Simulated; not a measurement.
# Sm3HIn, r2SCAN: a self-consistent calculation at fixed positions

Program: an electronic-structure code (development build), plane waves with its own PAW datasets. The cell is a known structure type with other elements put in, at an estimated volume. It was generated, and needn't be a real material.

## Input

Lengths are in Å, energies in eV and positions fractional. Keys for the starting density, mixing and convergence are left out.

```yaml
crystal:
  lattice:
    - [4.8468, 0.0, 0.0]
    - [0.0, 4.8468, 0.0]
    - [0.0, 0.0, 4.8468]
  atoms:
    - { symbol: Sm, position: [0.5, 0.5, 0.0] }
    - { symbol: Sm, position: [0.0, 0.5, 0.5] }
    - { symbol: Sm, position: [0.5, 0.0, 0.5] }
    - { symbol: H, position: [0.5, 0.5, 0.5] }
    - { symbol: In, position: [0.0, 0.0, 0.0] }
kpoints:
  mp_grid: { grid: [4, 4, 4], shift: [0.5, 0.5, 0.5] }
magnetization:
  spin_polarized: false
scf:
  occupations: { method: fermi_dirac }
  lower_state_search: standard
hamiltonian:
  pseudopotentials: { kind: paw }
  xc: r2scan
basis:
  ecutwfc: 500
```

## Result

- Free energy: -30389.4139 eV per cell, -6077.8828 eV per atom (its zero depends on the PAW datasets)
- Energy extrapolated to zero smearing: -30389.2648 eV per cell
- Valence electrons: 62
- k-points at the start of the run: 32 (the crystal's symmetry wasn't imposed)
- Spin: not polarised

Electrons near each atom are the smooth valence density's integral over a sphere (radii in Å: Sm 1.40, H 0.66, In 1.40). The spheres may overlap, only waves up to 11 Å⁻¹ are summed, and the values aren't ionic charges.

| Atom | Electrons |
|---|---|
| Sm 1 | 13.80 |
| Sm 2 | 13.80 |
| Sm 3 | 13.80 |
| H 4 | 0.69 |
| In 5 | 11.57 |

Long-wave Fourier components of the smooth valence density, as its integral over the cell times exp(-iG·r), in electrons:

| h k l | d, Å | Re | Im |
|---|---|---|---|
| 0 0 1 | 4.847 | -2.60 | 0.00 |
| 0 1 0 | 4.847 | -2.60 | 0.00 |
| 1 0 0 | 4.847 | -2.60 | 0.00 |
| 0 1 1 | 3.427 | -0.51 | 0.00 |
| 0 1 -1 | 3.427 | -0.51 | 0.00 |
| 1 0 1 | 3.427 | -0.51 | 0.00 |
| 1 0 -1 | 3.427 | -0.51 | 0.00 |
| 1 1 0 | 3.427 | -0.51 | 0.00 |
| 1 -1 0 | 3.427 | -0.51 | 0.00 |
| 1 1 1 | 2.798 | 30.6 | 0.00 |
| 1 1 -1 | 2.798 | 30.6 | 0.00 |
| 1 -1 1 | 2.798 | 30.6 | 0.00 |
| 1 -1 -1 | 2.798 | 30.6 | 0.00 |
| 0 0 2 | 2.423 | 27.1 | 0.00 |

This state isn't known to be the ground state.
